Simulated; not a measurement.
# N2Si2Se2, a composed functional: a self-consistent calculation at fixed positions

Program: an electronic-structure code (development build), plane waves with its own PAW datasets. The cell is a known structure type with other elements put in, at an estimated volume. It was generated, and needn't be a real material.

## Input

Lengths are in Å, energies in eV and positions fractional. Keys for the starting density, mixing and convergence are left out.

```yaml
crystal:
  lattice:
    - [3.386392, 0.0, 0.0]
    - [0.0, 3.386392, 0.0]
    - [0.0, 0.0, 7.761648]
  atoms:
    - { symbol: "N", position: [0.0, 0.5, 0.259] }
    - { symbol: "N", position: [0.5, 0.0, 0.741] }
    - { symbol: Si, position: [0.0, 0.0, 0.0] }
    - { symbol: Si, position: [0.5, 0.5, 0.0] }
    - { symbol: Se, position: [0.0, 0.5, 0.615] }
    - { symbol: Se, position: [0.5, 0.0, 0.385] }
kpoints:
  mp_grid: { grid: [5, 5, 3], shift: [0.5, 0.5, 0.0] }
magnetization:
  spin_polarized: false
scf:
  occupations: { method: fermi_dirac, width: 0.02 }
  lower_state_search: "off"
hamiltonian:
  pseudopotentials: { kind: paw }
  xc:
    exchange: { pbe: { weight: 1.0, kappa: 0.957, mu: 0.1273 } }
    correlation: lyp
basis:
  ecutwfc: 420
```

## Result

- Free energy: -12830.2114 eV per cell, -2138.3686 eV per atom (its zero depends on the PAW datasets)
- Energy extrapolated to zero smearing: -12830.2069 eV per cell
- Valence electrons: 50
- k-points at the start of the run: 12
- Spin: not polarised

Electrons near each atom are the smooth valence density's integral over a sphere (radii in Å: N 1.02, Si 1.40, Se 1.40). The spheres may overlap, only waves up to 11 Å⁻¹ are summed, and the values aren't ionic charges.

| Atom | Electrons |
|---|---|
| N 1 | 4.37 |
| N 2 | 4.37 |
| Si 3 | 3.41 |
| Si 4 | 3.41 |
| Se 5 | 14.58 |
| Se 6 | 14.58 |

Long-wave Fourier components of the smooth valence density, as its integral over the cell times exp(-iG·r), in electrons:

| h k l | d, Å | Re | Im |
|---|---|---|---|
| 0 0 1 | 7.762 | -16.3 | 0.00 |
| 0 0 2 | 3.881 | -0.96 | 0.00 |
| 0 1 1 | 3.104 | 0.00 | -7.75 |
| 0 1 -1 | 3.104 | 0.00 | 7.75 |
| 1 0 1 | 3.104 | 0.00 | 7.75 |
| 1 0 -1 | 3.104 | 0.00 | -7.75 |
| 0 0 3 | 2.587 | 13.3 | 0.00 |
| 0 1 2 | 2.552 | 0.00 | 18.4 |
| 0 1 -2 | 2.552 | 0.00 | -18.4 |
| 1 0 2 | 2.552 | 0.00 | -18.4 |
| 1 0 -2 | 2.552 | 0.00 | 18.4 |
| 1 1 0 | 2.394 | -22.9 | 0.00 |
| 1 -1 0 | 2.394 | -22.9 | 0.00 |
| 1 1 1 | 2.288 | 13.9 | 0.00 |

This state isn't known to be the ground state.
